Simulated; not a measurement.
# Co6Yb2B4, PBE: a self-consistent calculation at fixed positions

Program: an electronic-structure code (development build), plane waves with its own PAW datasets. The cell is strained, with displaced atoms. It was generated, and needn't be a real material.

## Input

Lengths are in Å, energies in eV and positions fractional. Keys for the starting density, mixing and convergence are left out.

```yaml
crystal:
  lattice:
    - [4.910281, -0.036503, -0.008152]
    - [-2.491691, 4.263139, 3.188962]
    - [2.481814, -4.165152, 3.040737]
  atoms:
    - { symbol: Co, position: [0.488677, 0.236528, 0.254409] }
    - { symbol: Co, position: [0.511643, 0.707148, 0.727395] }
    - { symbol: Co, position: [0.50063, 0.456107, 0.006166] }
    - { symbol: Co, position: [0.504649, 0.994514, 0.461583] }
    - { symbol: Co, position: [0.021177, 0.544073, 0.012337] }
    - { symbol: Co, position: [0.021706, 0.046352, 0.497198] }
    - { symbol: Yb, position: [0.015645, 0.026402, 0.995474] }
    - { symbol: Yb, position: [0.972775, 0.507153, 0.498598] }
    - { symbol: B, position: [0.306826, 0.781857, 0.153101] }
    - { symbol: B, position: [0.360151, 0.339402, 0.672712] }
    - { symbol: B, position: [0.680324, 0.667293, 0.34202] }
    - { symbol: B, position: [0.60004, 0.163962, 0.841071] }
kpoints:
  mp_grid: { grid: [4, 4, 4], shift: [0.5, 0.0, 0.0] }
magnetization:
  spin_polarized: false
scf:
  occupations: { method: fermi_dirac }
  lower_state_search: "off"
hamiltonian:
  pseudopotentials: { kind: paw }
  xc: pbe
basis:
  ecutwfc: 420
```

## Result

- Free energy: -58972.1486 eV per cell, -4914.3457 eV per atom (its zero depends on the PAW datasets)
- Energy extrapolated to zero smearing: -58971.8908 eV per cell
- Valence electrons: 162
- k-points at the start of the run: 32
- Spin: not polarised

Electrons near each atom are the smooth valence density's integral over a sphere (radii in Å: Co 1.39, Yb 1.40, B 1.15). The spheres may overlap, only waves up to 11 Å⁻¹ are summed, and the values aren't ionic charges.

| Atom | Electrons |
|---|---|
| Co 1 | 17.57 |
| Co 2 | 17.51 |
| Co 3 | 17.79 |
| Co 4 | 17.41 |
| Co 5 | 17.66 |
| Co 6 | 17.28 |
| Yb 7 | 22.31 |
| Yb 8 | 22.35 |
| B 9 | 3.37 |
| B 10 | 3.23 |
| B 11 | 3.09 |
| B 12 | 3.21 |

Long-wave Fourier components of the smooth valence density, as its integral over the cell times exp(-iG·r), in electrons:

| h k l | d, Å | Re | Im |
|---|---|---|---|
| 0 1 0 | 5.079 | -3.27 | -6.47 |
| 0 0 1 | 4.924 | -1.96 | -5.22 |
| 1 -1 1 | 4.265 | 5.69 | 4.42 |
| 1 0 0 | 4.210 | 4.73 | -2.44 |
| 0 1 -1 | 4.194 | 6.96 | 4.02 |
| 1 -1 0 | 3.861 | 4.56 | -7.29 |
| 1 0 1 | 3.850 | 0.23 | -4.23 |
| 0 1 1 | 3.114 | -34.7 | -7.06 |
| 1 -2 1 | 2.887 | 7.52 | 6.16 |
| 1 1 0 | 2.848 | -0.39 | -2.21 |
| 1 -1 2 | 2.825 | 0.81 | -8.08 |
| 1 0 -1 | 2.797 | 3.22 | -6.90 |
| 0 2 -1 | 2.582 | -4.03 | 4.57 |
| 0 2 0 | 2.540 | 45.4 | -20.0 |

This state isn't known to be the ground state.
